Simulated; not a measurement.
# Mg2Sb2SrV2La2Si2, a composed functional +U: a self-consistent calculation at fixed positions

Program: an electronic-structure code (development build), plane waves with its own PAW datasets. The cell is a stack of two films. It was generated, and needn't be a real material.

## Input

Lengths are in Å, energies in eV and positions fractional. Keys for the starting density, mixing and convergence are left out.

```yaml
crystal:
  lattice:
    - [8.395033, -0.011495, 0.125195]
    - [-0.608537, 4.282496, -0.011475]
    - [0.124881, -0.004846, 8.325818]
  atoms:
    - { symbol: Mg, position: [0.595859, 0.008374, 0.230647] }
    - { symbol: Mg, position: [0.867702, 0.643017, 0.263866] }
    - { symbol: Sb, position: [0.8904, 0.183098, 0.035457] }
    - { symbol: Sb, position: [0.569196, 0.493327, 0.443786] }
    - { symbol: Sr, position: [0.245644, 0.334443, 0.236245] }
    - { symbol: V, position: [0.931781, 0.705079, 0.859771] }
    - { symbol: V, position: [0.922594, 0.211083, 0.62912] }
    - { symbol: La, position: [0.590115, 0.196404, 0.847447] }
    - { symbol: La, position: [0.273117, 0.709759, 0.641904] }
    - { symbol: Si, position: [0.179535, 0.197696, 0.836923] }
    - { symbol: Si, position: [0.682598, 0.714365, 0.618681] }
kpoints:
  mp_grid: { grid: [2, 4, 2], shift: [0.5, 0.5, 0.0] }
magnetization:
  spin_polarized: false
scf:
  occupations: { method: gaussian, width: 0.0376 }
  lower_state_search: "off"
hamiltonian:
  pseudopotentials: { kind: paw }
  xc: { exchange: pbe, correlation: lda }
  hubbard:
    projectors: all-electron-ortho-atomic
    sites: [{ species: V, l: d, u: 5.84, j: 0.76 }]
basis:
  ecutwfc: 420
```

## Result

- Free energy: -40334.5839 eV per cell, -3666.7804 eV per atom (its zero depends on the PAW datasets)
- Energy extrapolated to zero smearing: -40334.5836 eV per cell
- Valence electrons: 116
- k-points at the start of the run: 8
- Spin: not polarised

Electrons near each atom are the smooth valence density's integral over a sphere (radii in Å: Mg 1.40, Sb 1.40, Sr 1.40, V 1.40, La 1.40, Si 1.40). The spheres may overlap, only waves up to 11 Å⁻¹ are summed, and the values aren't ionic charges.

| Atom | Electrons |
|---|---|
| Mg 1 | 9.03 |
| Mg 2 | 8.91 |
| Sb 3 | 13.45 |
| Sb 4 | 13.82 |
| Sr 5 | 8.02 |
| V 6 | 12.04 |
| V 7 | 11.82 |
| La 8 | 8.33 |
| La 9 | 8.35 |
| Si 10 | 3.38 |
| Si 11 | 4.23 |

Eigenvalues of the Hubbard occupation matrices (for one spin):

- V 6 3d: 0.05 0.07 0.12 0.84 0.85
- V 7 3d: 0.04 0.05 0.07 0.86 0.88

Long-wave Fourier components of the smooth valence density, as its integral over the cell times exp(-iG·r), in electrons:

| h k l | d, Å | Re | Im |
|---|---|---|---|
| 0 0 1 | 8.323 | -0.26 | 3.39 |
| 1 0 0 | 8.307 | 9.46 | 24.6 |
| 1 0 1 | 5.968 | 20.4 | 17.8 |
| 1 0 -1 | 5.795 | 14.0 | -6.15 |
| 0 1 0 | 4.282 | -6.52 | -10.3 |
| 0 0 2 | 4.162 | -10.3 | 0.18 |
| 2 0 0 | 4.154 | 11.3 | 11.2 |
| 1 -1 0 | 4.047 | -0.66 | 4.23 |
| 0 1 -1 | 3.809 | 16.3 | -9.57 |
| 0 1 1 | 3.806 | 13.1 | -3.47 |
| 1 0 2 | 3.765 | -5.02 | -4.03 |
| 2 0 1 | 3.761 | -5.98 | 16.9 |
| 1 0 -2 | 3.678 | 5.31 | 14.2 |
| 2 0 -1 | 3.674 | 7.00 | 6.35 |

This state isn't known to be the ground state.
